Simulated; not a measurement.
# ORh2Te4, r2SCAN: a self-consistent calculation at fixed positions

Program: an electronic-structure code (development build), plane waves with its own PAW datasets. The cell is a known structure type with other elements put in, at an estimated volume. It was generated, and needn't be a real material.

## Input

Lengths are in Å, energies in eV and positions fractional. Keys for the starting density, mixing and convergence are left out.

```yaml
crystal:
  lattice:
    - [0.0, 3.90228373, 0.0]
    - [6.71796851, 0.0, 0.0]
    - [-3.13236098, 1.95114187, -5.79376509]
  atoms:
    - { symbol: O, position: [0.0, 0.0, 0.0] }
    - { symbol: Rh, position: [0.266, 0.712, 0.468] }
    - { symbol: Rh, position: [0.734, 0.288, 0.532] }
    - { symbol: Te, position: [0.366, 0.981, 0.268] }
    - { symbol: Te, position: [0.634, 0.019, 0.732] }
    - { symbol: Te, position: [0.882, 0.455, 0.236] }
    - { symbol: Te, position: [0.118, 0.545, 0.764] }
kpoints:
  mp_grid: { grid: [5, 3, 3], shift: [0.5, 0.5, 0.0] }
magnetization:
  spin_polarized: false
scf:
  occupations: { method: fermi_dirac }
  lower_state_search: "off"
hamiltonian:
  pseudopotentials: { kind: paw }
  xc: r2scan
basis:
  ecutwfc: 500
```

## Result

- Free energy: -41376.5730 eV per cell, -5910.9390 eV per atom (its zero depends on the PAW datasets)
- Energy extrapolated to zero smearing: -41376.4921 eV per cell
- Valence electrons: 104
- k-points at the start of the run: 23
- Spin: not polarised

Electrons near each atom are the smooth valence density's integral over a sphere (radii in Å: O 0.95, Rh 1.40, Te 1.40). The spheres may overlap, only waves up to 11 Å⁻¹ are summed, and the values aren't ionic charges.

| Atom | Electrons |
|---|---|
| O 1 | 5.42 |
| Rh 2 | 16.43 |
| Rh 3 | 16.43 |
| Te 4 | 13.99 |
| Te 5 | 13.99 |
| Te 6 | 14.12 |
| Te 7 | 14.12 |

Long-wave Fourier components of the smooth valence density, as its integral over the cell times exp(-iG·r), in electrons:

| h k l | d, Å | Re | Im |
|---|---|---|---|
| 0 1 0 | 5.910 | -0.63 | 0.00 |
| 0 0 1 | 5.794 | -24.3 | 0.00 |
| 0 1 -1 | 5.713 | 5.67 | 0.00 |
| 1 0 0 | 3.698 | 4.02 | 0.00 |
| 1 0 1 | 3.698 | 4.02 | 0.00 |
| 0 1 1 | 3.406 | 7.48 | 0.00 |
| 1 1 0 | 3.374 | 5.66 | 0.00 |
| 1 -1 1 | 3.374 | 5.66 | 0.00 |
| 0 2 -1 | 3.356 | 10.9 | 0.00 |
| 0 1 -2 | 3.293 | 9.51 | 0.00 |
| 0 2 0 | 2.955 | 19.1 | 0.00 |
| 1 1 1 | 2.941 | -45.7 | 0.00 |
| 1 -1 0 | 2.941 | -45.6 | 0.00 |
| 0 0 2 | 2.897 | -11.9 | 0.00 |

This state isn't known to be the ground state.
